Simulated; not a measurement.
# O6CdV2, PBE: a self-consistent calculation at fixed positions

Program: an electronic-structure code (development build), plane waves with its own PAW datasets. The cell is a slab in vacuum. It was generated, and needn't be a real material.

## Input

Lengths are in Å, energies in eV and positions fractional. Keys for the starting density, mixing and convergence are left out.

```yaml
crystal:
  lattice:
    - [5.209185, 0.0, 0.0]
    - [-1.417637, -3.379099, 0.0]
    - [0.0, 0.0, 22.68937102]
  atoms:
    - { symbol: O, position: [0.91055, 0.526227, 0.53629549] }
    - { symbol: O, position: [0.61473, 0.868894, 0.49849462] }
    - { symbol: Cd, position: [0.973449, 0.026695, 0.37462475] }
    - { symbol: V, position: [0.554202, 0.348937, 0.47775222] }
    - { symbol: V, position: [0.96153, 0.074269, 0.55923918] }
    - { symbol: O, position: [0.706818, 0.400541, 0.41060561] }
    - { symbol: O, position: [0.810954, 0.008006, 0.62537525] }
    - { symbol: O, position: [0.194869, 0.158262, 0.46062971] }
    - { symbol: O, position: [0.314875, 0.251113, 0.57316178] }
kpoints:
  mp_grid: { grid: [4, 5, 1], shift: [0.0, 0.0, 0.0] }
magnetization:
  spin_polarized: false
scf:
  occupations: { method: fermi_dirac }
  lower_state_search: "off"
hamiltonian:
  pseudopotentials: { kind: paw }
  xc: pbe
efield:
  axis: 3
  dipole_correction: true
basis:
  ecutwfc: 420
```

## Result

- Free energy: -17483.9000 eV per cell, -1942.6556 eV per atom (its zero depends on the PAW datasets)
- Energy extrapolated to zero smearing: -17483.8194 eV per cell
- Valence electrons: 82
- k-points at the start of the run: 11
- Spin: not polarised

Electrons near each atom are the smooth valence density's integral over a sphere (radii in Å: O 0.95, Cd 1.40, V 1.40). The spheres may overlap, only waves up to 11 Å⁻¹ are summed, and the values aren't ionic charges.

| Atom | Electrons |
|---|---|
| O 1 | 5.68 |
| O 2 | 5.69 |
| Cd 3 | 18.53 |
| V 4 | 13.71 |
| V 5 | 13.98 |
| O 6 | 5.67 |
| O 7 | 5.50 |
| O 8 | 5.61 |
| O 9 | 5.52 |

Long-wave Fourier components of the smooth valence density, as its integral over the cell times exp(-iG·r), in electrons:

| h k l | d, Å | Re | Im |
|---|---|---|---|
| 0 0 1 | 22.689 | -70.9 | -7.53 |
| 0 0 2 | 11.345 | 43.4 | 9.30 |
| 0 0 3 | 7.563 | -13.6 | -3.72 |
| 0 0 4 | 5.672 | -5.75 | -5.67 |
| 1 0 0 | 4.804 | 17.5 | 15.3 |
| 1 0 1 | 4.699 | -10.6 | -17.3 |
| 1 0 -1 | 4.699 | -12.8 | -7.73 |
| 0 0 5 | 4.538 | 9.56 | 12.9 |
| 1 0 2 | 4.423 | -4.28 | 9.86 |
| 1 0 -2 | 4.423 | -0.18 | 1.80 |
| 1 0 3 | 4.055 | 18.3 | 4.49 |
| 1 0 -3 | 4.055 | 13.6 | -2.90 |
| 0 0 6 | 3.782 | -2.31 | -13.3 |
| 1 0 4 | 3.666 | -23.7 | -18.6 |

This state isn't known to be the ground state.
